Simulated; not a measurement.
# O6Ba2MoMn, r2SCAN +U: a self-consistent calculation at fixed positions

Program: an electronic-structure code (development build), plane waves with its own PAW datasets. The cell is a known structure type with other elements put in, at an estimated volume. It was generated, and needn't be a real material.

## Input

Lengths are in Å, energies in eV and positions fractional. Keys for the starting density, mixing and convergence are left out.

```yaml
crystal:
  lattice:
    - [0.0, 4.104413, 4.104413]
    - [4.104413, 0.0, 4.104413]
    - [4.104413, 4.104413, 0.0]
  atoms:
    - { symbol: O, position: [0.7386, 0.2614, 0.2614] }
    - { symbol: O, position: [0.2614, 0.7386, 0.2614] }
    - { symbol: O, position: [0.2614, 0.7386, 0.7386] }
    - { symbol: O, position: [0.7386, 0.2614, 0.7386] }
    - { symbol: O, position: [0.2614, 0.2614, 0.7386] }
    - { symbol: O, position: [0.7386, 0.7386, 0.2614] }
    - { symbol: Ba, position: [0.25, 0.25, 0.25] }
    - { symbol: Ba, position: [0.75, 0.75, 0.75] }
    - { symbol: Mo, position: [0.5, 0.5, 0.5], spin: 2.0 }
    - { symbol: Mn, position: [0.0, 0.0, 0.0], spin: 4.5 }
kpoints:
  mp_grid: { grid: [4, 4, 4], shift: [0.0, 0.0, 0.0] }
magnetization:
  spin_polarized: true
  magnetic_field: -194.95
scf:
  occupations: { method: fermi_dirac }
hamiltonian:
  pseudopotentials: { kind: paw }
  xc: r2scan
  hubbard:
    projectors: atomic
    sites:
      - { species: Mn, l: d, u: 5.92, j: 0.94 }
      - { species: Mo, l: d, u: 3.39, j: 0.52 }
basis:
  ecutwfc: 500
```

## Result

- Free energy: -24218.5619 eV per cell, -2421.8562 eV per atom (its zero depends on the PAW datasets)
- Energy extrapolated to zero smearing: -24218.5614 eV per cell
- Valence electrons: 85
- k-points at the start of the run: 8
- Spin: collinear
- Total spin moment of the cell: about -5.0 μB

Electrons near each atom are the smooth valence density's integral over a sphere (radii in Å: O 0.95, Ba 1.40, Mo 1.40, Mn 1.40). The spheres may overlap, only waves up to 11 Å⁻¹ are summed, and the values aren't ionic charges. The spin moments are the program's own, from other spheres that don't overlap.

| Atom | Electrons | Spin moment, μB |
|---|---|---|
| O 1 | 5.73 | -0.01 |
| O 2 | 5.73 | -0.01 |
| O 3 | 5.73 | -0.01 |
| O 4 | 5.73 | -0.01 |
| O 5 | 5.73 | -0.01 |
| O 6 | 5.73 | -0.01 |
| Ba 7 | 7.37 | 0.00 |
| Ba 8 | 7.37 | 0.00 |
| Mo 9 | 13.40 | -0.07 |
| Mn 10 | 14.22 | -4.25 |

Long-wave Fourier components of the smooth valence density, as its integral over the cell times exp(-iG·r), in electrons:

| h k l | d, Å | Re | Im |
|---|---|---|---|
| 0 0 1 | 4.739 | -0.26 | 0.00 |
| 0 1 0 | 4.739 | -0.26 | 0.00 |
| 1 0 0 | 4.739 | -0.26 | 0.00 |
| 1 1 1 | 4.739 | -0.26 | 0.00 |
| 0 1 1 | 4.104 | 21.4 | 0.00 |
| 1 0 1 | 4.104 | 21.4 | 0.00 |
| 1 1 0 | 4.104 | 21.4 | 0.00 |
| 1 2 1 | 2.902 | 15.0 | 0.00 |
| 2 1 1 | 2.902 | 15.0 | 0.00 |
| 0 1 -1 | 2.902 | 15.0 | 0.00 |
| 1 0 -1 | 2.902 | 15.0 | 0.00 |
| 1 1 2 | 2.902 | 15.0 | 0.00 |
| 1 -1 0 | 2.902 | 15.0 | 0.00 |
| 0 1 2 | 2.475 | 3.72 | 0.00 |

This state isn't known to be the ground state.
